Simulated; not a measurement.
# Cu2Ga2S4, LDA +U: a self-consistent calculation at fixed positions

Program: an electronic-structure code (development build), plane waves with its own PAW datasets. The cell is a known structure type with other elements put in, at an estimated volume. It was generated, and needn't be a real material.

## Input

Lengths are in Å, energies in eV and positions fractional. Keys for the starting density, mixing and convergence are left out.

```yaml
crystal:
  lattice:
    - [0.0, 5.53395501, 0.0]
    - [5.53395501, 0.0, 0.0]
    - [2.7669775, 2.7669775, -4.94326802]
  atoms:
    - { symbol: Cu, position: [0.0, 0.0, 0.0] }
    - { symbol: Cu, position: [0.75, 0.25, 0.5] }
    - { symbol: Ga, position: [0.5, 0.5, 0.0] }
    - { symbol: Ga, position: [0.25, 0.75, 0.5] }
    - { symbol: S, position: [0.375, 0.405, 0.75] }
    - { symbol: S, position: [0.595, 0.125, 0.25] }
    - { symbol: S, position: [0.875, 0.845, 0.75] }
    - { symbol: S, position: [0.155, 0.625, 0.25] }
kpoints:
  mp_grid: { grid: [4, 4, 4], shift: [0.0, 0.0, 0.5] }
magnetization:
  spin_polarized: true
scf:
  occupations: { method: gaussian, width: 0.0518 }
hamiltonian:
  pseudopotentials: { kind: paw }
  xc: lda
  hubbard:
    projectors: all-electron-ortho-atomic
    sites: [{ species: Cu, l: d, u_eff: 2.59 }]
basis:
  ecutwfc: 420
```

## Result

- Free energy: -24007.2095 eV per cell, -3000.9012 eV per atom (its zero depends on the PAW datasets)
- Energy extrapolated to zero smearing: -24007.2095 eV per cell
- Valence electrons: 88
- k-points at the start of the run: 11
- Spin: collinear, with every site's spin moment under 0.01 μB

Electrons near each atom are the smooth valence density's integral over a sphere (radii in Å: Cu 1.40, Ga 1.40, S 1.32). The spheres may overlap, only waves up to 11 Å⁻¹ are summed, and the values aren't ionic charges.

| Atom | Electrons |
|---|---|
| Cu 1 | 18.52 |
| Cu 2 | 18.52 |
| Ga 3 | 12.63 |
| Ga 4 | 12.63 |
| S 5 | 5.48 |
| S 6 | 5.48 |
| S 7 | 5.48 |
| S 8 | 5.48 |

Long-wave Fourier components of the smooth valence density, as its integral over the cell times exp(-iG·r), in electrons:

| h k l | d, Å | Re | Im |
|---|---|---|---|
| 0 1 0 | 4.829 | 4.88 | -4.88 |
| 1 0 0 | 4.829 | 4.88 | 4.88 |
| 0 1 1 | 4.829 | 4.88 | 4.88 |
| 1 0 1 | 4.829 | 4.88 | -4.88 |
| 1 1 0 | 3.068 | 47.7 | 10.7 |
| 1 1 2 | 3.068 | 47.7 | -10.7 |
| 1 -1 1 | 3.068 | 47.7 | 10.7 |
| 1 -1 -1 | 3.068 | 47.7 | -10.7 |
| 0 1 2 | 2.832 | 6.14 | -6.14 |
| 0 1 -1 | 2.832 | 6.14 | 6.14 |
| 1 0 2 | 2.832 | 6.14 | 6.14 |
| 1 0 -1 | 2.832 | 6.14 | -6.14 |
| 0 2 1 | 2.767 | 36.7 | 0.00 |
| 2 0 1 | 2.767 | 36.7 | 0.00 |

This state isn't known to be the ground state.
